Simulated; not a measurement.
# Cu2O2, BLYP: a self-consistent calculation at fixed positions

Program: an electronic-structure code (development build), plane waves with its own PAW datasets. The cell is strained, with displaced atoms. It was generated, and needn't be a real material.

## Input

Lengths are in Å, energies in eV and positions fractional. Keys for the starting density, mixing and convergence are left out.

```yaml
crystal:
  lattice:
    - [2.45283, 1.771066, 0.002612]
    - [2.420896, -1.727366, -0.015893]
    - [0.89886, -0.019415, -5.102699]
  atoms:
    - { symbol: Cu, position: [0.550044, 0.990682, 0.97023] }
    - { symbol: Cu, position: [0.032276, 0.529685, 0.541053] }
    - { symbol: O, position: [0.407456, 0.635453, 0.739508] }
    - { symbol: O, position: [0.61147, 0.356043, 0.24531] }
kpoints:
  mp_grid: { grid: [6, 6, 4], shift: [0.5, 0.0, 0.0] }
magnetization:
  spin_polarized: false
scf:
  occupations: { method: methfessel_paxton, width: 0.1174 }
  lower_state_search: "off"
hamiltonian:
  pseudopotentials: { kind: paw }
  xc: blyp
basis:
  ecutwfc: 420
```

## Result

- Free energy: -14403.6819 eV per cell, -3600.9205 eV per atom (its zero depends on the PAW datasets)
- Energy extrapolated to zero smearing: -14403.6818 eV per cell
- Valence electrons: 50
- k-points at the start of the run: 72
- Spin: not polarised

Electrons near each atom are the smooth valence density's integral over a sphere (radii in Å: Cu 1.40, O 0.95). The spheres may overlap, only waves up to 11 Å⁻¹ are summed, and the values aren't ionic charges.

| Atom | Electrons |
|---|---|
| Cu 1 | 18.79 |
| Cu 2 | 18.96 |
| O 3 | 5.76 |
| O 4 | 5.52 |

Long-wave Fourier components of the smooth valence density, as its integral over the cell times exp(-iG·r), in electrons:

| h k l | d, Å | Re | Im |
|---|---|---|---|
| 0 0 1 | 5.100 | 0.06 | 7.44 |
| 1 0 0 | 2.853 | -6.41 | 1.90 |
| 0 1 0 | 2.800 | -5.15 | 3.28 |
| 1 0 1 | 2.599 | -20.6 | 7.64 |
| 0 1 1 | 2.579 | 19.2 | -2.97 |
| 0 0 2 | 2.550 | 16.2 | -2.47 |
| 1 1 0 | 2.398 | -17.2 | 7.93 |
| 1 0 -1 | 2.394 | -28.4 | 5.95 |
| 0 1 -1 | 2.347 | 31.0 | -0.82 |
| 1 1 1 | 2.335 | -0.98 | -6.74 |
| 1 1 -1 | 2.037 | -0.52 | 3.53 |
| 0 1 2 | 2.000 | 5.65 | 12.7 |
| 1 0 2 | 1.999 | 1.84 | -8.02 |
| 1 1 2 | 1.925 | -23.4 | 7.11 |

This state isn't known to be the ground state.
